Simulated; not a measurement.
# Pr2Se2Te4, PBE +U: a self-consistent calculation at fixed positions

Program: an electronic-structure code (development build), plane waves with its own PAW datasets. The cell matches entry 1535754 of the Crystallography Open Database, at 1.034 times its volume per atom.

## Input

Lengths are in Å, energies in eV and positions fractional. Keys for the starting density, mixing and convergence are left out.

```yaml
crystal:
  lattice:
    - [2.15504963, 12.65826194, 0.0]
    - [2.15504963, -12.65826194, 0.0]
    - [0.0, 0.0, -4.32021211]
  atoms:
    - { symbol: Pr, position: [0.17723, 0.82277, 0.75], spin: 2.0 }
    - { symbol: Pr, position: [0.82277, 0.17723, 0.25], spin: 2.0 }
    - { symbol: Se, position: [0.29641, 0.70359, 0.75] }
    - { symbol: Se, position: [0.70359, 0.29641, 0.25] }
    - { symbol: Te, position: [0.92758, 0.07242, 0.75] }
    - { symbol: Te, position: [0.07242, 0.92758, 0.25] }
    - { symbol: Te, position: [0.57262, 0.42738, 0.75] }
    - { symbol: Te, position: [0.42738, 0.57262, 0.25] }
kpoints:
  mp_grid: { grid: [4, 4, 4], shift: [0.0, 0.0, 0.0] }
magnetization:
  spin_polarized: true
scf:
  occupations: { method: fermi_dirac, width: 0.0114 }
hamiltonian:
  pseudopotentials: { kind: paw }
  xc: pbe
  hubbard:
    projectors: all-electron-ortho-atomic
    sites: [{ species: Pr, l: f, u: 7.62, j: 0.95 }]
basis:
  ecutwfc: 420
```

## Result

- Free energy: -52736.0118 eV per cell, -6592.0015 eV per atom (its zero depends on the PAW datasets)
- Energy extrapolated to zero smearing: -52736.0118 eV per cell
- Valence electrons: 122
- k-points at the start of the run: 21
- Spin: collinear, with every site's spin moment under 0.01 μB

Electrons near each atom are the smooth valence density's integral over a sphere (radii in Å: Pr 1.40, Se 1.40, Te 1.40). The spheres may overlap, only waves up to 11 Å⁻¹ are summed, and the values aren't ionic charges.

| Atom | Electrons |
|---|---|
| Pr 1 | 10.26 |
| Pr 2 | 10.26 |
| Se 3 | 15.08 |
| Se 4 | 15.08 |
| Te 5 | 14.04 |
| Te 6 | 14.04 |
| Te 7 | 14.05 |
| Te 8 | 14.05 |

Long-wave Fourier components of the smooth valence density, as its integral over the cell times exp(-iG·r), in electrons:

| h k l | d, Å | Re | Im |
|---|---|---|---|
| 1 -1 0 | 12.658 | -3.20 | 0.00 |
| 2 -2 0 | 6.329 | -7.63 | 0.00 |
| 0 1 0 | 4.249 | -0.39 | 0.00 |
| 1 0 0 | 4.249 | -0.39 | 0.00 |
| 3 -3 0 | 4.219 | -23.9 | 0.00 |
| 1 -1 1 | 4.089 | -1.80 | 0.00 |
| 1 -1 -1 | 4.089 | 1.80 | 0.00 |
| 1 -2 0 | 3.838 | 4.88 | 0.00 |
| 2 -1 0 | 3.838 | 4.88 | 0.00 |
| 2 -2 1 | 3.568 | 9.02 | 0.00 |
| 2 -2 -1 | 3.568 | -9.02 | 0.00 |
| 2 -3 0 | 3.282 | -13.5 | 0.00 |
| 3 -2 0 | 3.282 | -13.5 | 0.00 |
| 4 -4 0 | 3.165 | -59.7 | 0.00 |

This state isn't known to be the ground state. An open f shell has many self-consistent states, and a run often ends in a higher one.
